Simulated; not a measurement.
# S4Nb2SnIn, r2SCAN: a self-consistent calculation at fixed positions

Program: an electronic-structure code (development build), plane waves with its own PAW datasets. The cell is a crystal's, with a point defect. It was generated, and needn't be a real material.

## Input

Lengths are in Å, energies in eV and positions fractional. Keys for the starting density, mixing and convergence are left out.

```yaml
crystal:
  lattice:
    - [3.358939, -0.008451, 0.004277]
    - [-1.686788, 2.929454, -0.004607]
    - [0.02235, -0.014894, 17.813873]
  atoms:
    - { symbol: S, position: [0.97944, 0.962221, 0.156903] }
    - { symbol: S, position: [0.955388, 0.925802, 0.657322] }
    - { symbol: S, position: [0.041819, 0.023703, 0.335891] }
    - { symbol: S, position: [0.986169, 0.965747, 0.844635] }
    - { symbol: Nb, position: [0.356155, 0.693877, 0.250733] }
    - { symbol: Nb, position: [0.66604, 0.314616, 0.753302] }
    - { symbol: Sn, position: [0.976522, 0.000795, 0.990152] }
    - { symbol: In, position: [0.035359, 0.007238, 0.49086] }
kpoints:
  mp_grid: { grid: [6, 6, 1], shift: [0.0, 0.5, 0.5] }
magnetization:
  spin_polarized: false
scf:
  occupations: { method: cold, width: 0.0148 }
  lower_state_search: "off"
hamiltonian:
  pseudopotentials: { kind: paw }
  xc: r2scan
basis:
  ecutwfc: 500
```

## Result

- Free energy: -24408.4134 eV per cell, -3051.0517 eV per atom (its zero depends on the PAW datasets)
- Energy extrapolated to zero smearing: -24408.4133 eV per cell
- Valence electrons: 77
- k-points at the start of the run: 18
- Spin: not polarised

Electrons near each atom are the smooth valence density's integral over a sphere (radii in Å: S 1.32, Nb 1.40, Sn 1.40, In 1.40). The spheres may overlap, only waves up to 11 Å⁻¹ are summed, and the values aren't ionic charges.

| Atom | Electrons |
|---|---|
| S 1 | 5.40 |
| S 2 | 5.36 |
| S 3 | 5.54 |
| S 4 | 5.50 |
| Nb 5 | 11.39 |
| Nb 6 | 11.26 |
| Sn 7 | 12.08 |
| In 8 | 11.28 |

Long-wave Fourier components of the smooth valence density, as its integral over the cell times exp(-iG·r), in electrons:

| h k l | d, Å | Re | Im |
|---|---|---|---|
| 0 0 1 | 17.814 | 1.46 | -0.05 |
| 0 0 2 | 8.907 | -7.94 | 3.37 |
| 0 0 3 | 5.938 | 0.39 | 1.07 |
| 0 0 4 | 4.454 | 27.4 | 3.54 |
| 0 0 5 | 3.563 | 0.30 | 0.04 |
| 0 0 6 | 2.969 | 11.3 | 6.98 |
| 0 1 0 | 2.925 | 20.0 | 1.67 |
| 1 -1 0 | 2.919 | 17.6 | -1.11 |
| 1 0 0 | 2.907 | 17.2 | 0.61 |
| 0 1 -1 | 2.887 | -9.99 | 0.84 |
| 0 1 1 | 2.886 | 11.5 | -0.19 |
| 1 -1 1 | 2.882 | 11.3 | 1.88 |
| 1 -1 -1 | 2.880 | -10.0 | 2.88 |
| 1 0 1 | 2.869 | -10.9 | 3.84 |

This state isn't known to be the ground state.
